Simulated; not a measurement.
# K2S4Fe2, revPBE: a self-consistent calculation at fixed positions

Program: an electronic-structure code (development build), plane waves with its own PAW datasets. The cell is a known structure type with other elements put in, at an estimated volume. It was generated, and needn't be a real material.

## Input

Lengths are in Å, energies in eV and positions fractional. Keys for the starting density, mixing and convergence are left out.

```yaml
crystal:
  lattice:
    - [1.73245771, 1.0002372, 8.05962845]
    - [-1.73245771, 3.0007106, 0.0]
    - [5.19737313, -1.0002372, -8.05962845]
  atoms:
    - { symbol: K, position: [0.0, 0.5, 0.5] }
    - { symbol: K, position: [0.5, 0.5, 0.0] }
    - { symbol: S, position: [0.028, 0.736, 0.236] }
    - { symbol: S, position: [0.528, 0.736, 0.736] }
    - { symbol: S, position: [0.472, 0.264, 0.264] }
    - { symbol: S, position: [0.972, 0.264, 0.764] }
    - { symbol: Fe, position: [0.0, 0.0, 0.0], spin: 4, spin_axis: [1.0, 0.0, 0.0] }
    - { symbol: Fe, position: [0.5, 0.0, 0.5], spin: 4, spin_axis: [-0.5, 0.86602, 0.0] }
kpoints:
  mp_grid: { grid: [4, 6, 3], shift: [0.5, 0.0, 0.5] }
magnetization:
  noncollinear: true
  spin_orbit: false
scf:
  occupations: { method: fermi_dirac, width: 0.029 }
hamiltonian:
  pseudopotentials: { kind: paw }
  xc: revpbe
basis:
  ecutwfc: 420
```

## Result

- Free energy: -15670.3969 eV per cell, -1958.7996 eV per atom (its zero depends on the PAW datasets)
- Energy extrapolated to zero smearing: -15670.3887 eV per cell
- Valence electrons: 74
- k-points at the start of the run: 72 (the crystal's symmetry wasn't imposed)
- Spin: spinor wavefunctions
- Total spin moment of the cell: about (4.3, 7.5, 0.0) μB

Electrons near each atom are the smooth valence density's integral over a sphere (radii in Å: K 1.40, S 1.32, Fe 1.40). The spheres may overlap, only waves up to 11 Å⁻¹ are summed, and the values aren't ionic charges. The spin moments are the program's own, under a smooth weight round each atom that overlaps its neighbours', so an atom can show some of a neighbour's spin and they needn't add up to the total.

| Atom | Electrons | Spin moment (x, y, z), μB |
|---|---|---|
| K 1 | 7.91 | 0.01, 0.02, 0.00 |
| K 2 | 7.91 | 0.01, 0.02, 0.00 |
| S 3 | 5.25 | 0.12, 0.20, 0.00 |
| S 4 | 5.25 | 0.11, 0.20, 0.00 |
| S 5 | 5.25 | 0.11, 0.20, 0.00 |
| S 6 | 5.25 | 0.12, 0.20, 0.00 |
| Fe 7 | 14.94 | 1.71, 2.95, 0.00 |
| Fe 8 | 14.94 | 1.69, 2.96, 0.00 |

Long-wave Fourier components of the smooth valence density, as the integral over the cell of the density times exp(-iG·r), in electrons:

| h k l | d, Å | Re | Im |
|---|---|---|---|
| 1 0 -1 | 8.060 | 19.7 | 0.00 |
| 2 0 -2 | 4.030 | 24.5 | 0.00 |
| 0 1 0 | 2.978 | 11.5 | 0.00 |
| 1 0 1 | 2.978 | 11.5 | 0.00 |
| 0 1 -2 | 2.978 | 11.5 | 0.00 |
| 1 1 -1 | 2.912 | 22.2 | 0.00 |
| 0 0 2 | 2.912 | 22.2 | 0.00 |
| 1 -1 1 | 2.912 | 22.2 | 0.00 |
| 1 -1 -1 | 2.688 | 38.2 | 0.00 |
| 1 1 -3 | 2.688 | 38.2 | 0.00 |
| 2 0 0 | 2.688 | 38.2 | 0.00 |
| 3 0 -3 | 2.687 | 6.21 | 0.00 |
| 2 1 -2 | 2.550 | 8.73 | 0.00 |
| 1 0 -3 | 2.550 | 8.73 | 0.00 |

This state isn't known to be the ground state.
